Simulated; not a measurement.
# IrCo, r2SCAN +U: a self-consistent calculation at fixed positions

Program: an electronic-structure code (development build), plane waves with its own PAW datasets. The cell is a slab in vacuum. It was generated, and needn't be a real material.

## Input

Lengths are in Å, energies in eV and positions fractional. Keys for the starting density, mixing and convergence are left out.

```yaml
crystal:
  lattice:
    - [2.661616, 0.0, 0.0]
    - [-0.018371, 3.612742, 0.0]
    - [0.0, 0.0, 15.437043]
  atoms:
    - { symbol: Ir, position: [0.498394, 0.503452, 0.126243] }
    - { symbol: Co, position: [0.015627, 0.024408, 0.038751] }
kpoints:
  mp_grid: { grid: [7, 5, 1], shift: [0.5, 0.0, 0.0] }
magnetization:
  spin_polarized: false
scf:
  occupations: { method: fermi_dirac }
  lower_state_search: "off"
hamiltonian:
  pseudopotentials: { kind: paw }
  xc: r2scan
  hubbard:
    projectors: all-electron-ortho-atomic
    sites:
      - { species: Co, l: d, u_eff: 6.43 }
      - { species: Ir, l: d, u_eff: 3.07 }
basis:
  ecutwfc: 500
```

## Result

- Free energy: -17069.9769 eV per cell, -8534.9885 eV per atom (its zero depends on the PAW datasets)
- Energy extrapolated to zero smearing: -17069.9411 eV per cell
- Valence electrons: 34
- k-points at the start of the run: 18
- Spin: not polarised

Electrons near each atom are the smooth valence density's integral over a sphere (radii in Å: Ir 1.40, Co 1.39). The spheres may overlap, only waves up to 11 Å⁻¹ are summed, and the values aren't ionic charges.

| Atom | Electrons |
|---|---|
| Ir 1 | 15.83 |
| Co 2 | 16.34 |

Eigenvalues of the Hubbard occupation matrices (for one spin):

- Ir 1 5d: 0.58 0.81 0.89 0.90 0.93
- Co 2 3d: 0.10 0.89 0.96 0.98 0.99

Long-wave Fourier components of the smooth valence density, as its integral over the cell times exp(-iG·r), in electrons:

| h k l | d, Å | Re | Im |
|---|---|---|---|
| 0 0 1 | 15.437 | 27.9 | -15.9 |
| 0 0 2 | 7.718 | 14.0 | -23.1 |
| 0 0 3 | 5.146 | 1.15 | -19.9 |
| 0 0 4 | 3.859 | -4.34 | -11.3 |
| 0 1 0 | 3.613 | 1.86 | -1.87 |
| 0 1 1 | 3.518 | 4.60 | 2.99 |
| 0 1 -1 | 3.518 | 5.24 | -6.71 |
| 0 1 2 | 3.272 | 10.8 | 2.85 |
| 0 1 -2 | 3.272 | 12.2 | -6.46 |
| 0 0 5 | 3.087 | -2.70 | -4.59 |
| 0 1 3 | 2.957 | 15.1 | -3.08 |
| 0 1 -3 | 2.957 | 17.3 | -0.14 |
| 1 0 0 | 2.662 | 2.93 | -1.27 |
| 0 1 4 | 2.637 | 13.6 | -11.0 |

A later search on this cell and these settings reached a state 117 meV per atom lower, so the state above isn't the ground state.
